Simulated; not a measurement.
# Fe2O4H2, a composed functional: a self-consistent calculation at fixed positions

Program: an electronic-structure code (development build), plane waves with its own PAW datasets. The cell matches entry 1011026 of the Crystallography Open Database, at 0.962 times its volume per atom.

## Input

Lengths are in Å, energies in eV and positions fractional. Keys for the starting density, mixing and convergence are left out.

```yaml
crystal:
  lattice:
    - [-3.81983523, 0.0, 0.0]
    - [0.0, -6.17391973, 1.51016742]
    - [0.0, 6.17391973, 1.51016742]
  atoms:
    - { symbol: Fe, position: [0.75, 0.322, 0.678] }
    - { symbol: Fe, position: [0.25, 0.678, 0.322] }
    - { symbol: O, position: [0.75, 0.718, 0.282] }
    - { symbol: O, position: [0.25, 0.282, 0.718] }
    - { symbol: O, position: [0.75, 0.925, 0.075] }
    - { symbol: O, position: [0.25, 0.075, 0.925] }
    - { symbol: H, position: [0.0, 0.0, 0.0] }
    - { symbol: H, position: [0.5, 0.0, 0.0] }
kpoints:
  mp_grid: { grid: [3, 4, 4], shift: [0, 0, 0] }
magnetization:
  spin_polarized: false
scf:
  occupations: { method: fermi_dirac }
hamiltonian:
  pseudopotentials: { kind: paw }
  xc: { exchange: pbe, correlation: pbe, exx: { coeff: 0.108 } }
basis:
  ecutwfc: 420
```

## Result

The hybrid ran on the mesh above. Its free energy and density were then corrected to a 5×6×6 mesh, by adding the change that a PBE run showed between the two meshes.

- Free energy: -11257.4983 eV per cell, -1407.1873 eV per atom (its zero depends on the PAW datasets)
- Valence electrons: 58
- k-points at the start of the run: 14
- Spin: not polarised

Electrons near each atom are the smooth valence density's integral over a sphere (radii in Å: Fe 1.40, O 0.95, H 0.66). The spheres may overlap, only waves up to 11 Å⁻¹ are summed, and the values aren't ionic charges.

| Atom | Electrons |
|---|---|
| Fe 1 | 16.35 |
| Fe 2 | 16.35 |
| O 3 | 5.70 |
| O 4 | 5.70 |
| O 5 | 5.72 |
| O 6 | 5.72 |
| H 7 | 0.62 |
| H 8 | 0.62 |

Long-wave Fourier components of the smooth valence density, as its integral over the cell times exp(-iG·r), in electrons:

| h k l | d, Å | Re | Im |
|---|---|---|---|
| 0 1 -1 | 6.174 | -20.0 | 0.00 |
| 1 1 -1 | 3.248 | -22.4 | 0.00 |
| 1 -1 1 | 3.248 | 22.4 | 0.00 |
| 0 2 -2 | 3.087 | -0.90 | 0.00 |
| 0 0 1 | 2.934 | -2.65 | 0.00 |
| 0 1 0 | 2.934 | -2.65 | 0.00 |
| 0 1 -2 | 2.435 | 25.6 | 0.00 |
| 0 2 -1 | 2.435 | 25.6 | 0.00 |
| 1 2 -2 | 2.401 | 6.61 | 0.00 |
| 1 -2 2 | 2.401 | -6.61 | 0.00 |
| 1 0 1 | 2.327 | -6.91 | 0.00 |
| 1 0 -1 | 2.327 | 6.91 | 0.00 |
| 1 1 0 | 2.327 | 6.91 | 0.00 |
| 1 -1 0 | 2.327 | -6.91 | 0.00 |

This state isn't known to be the ground state.
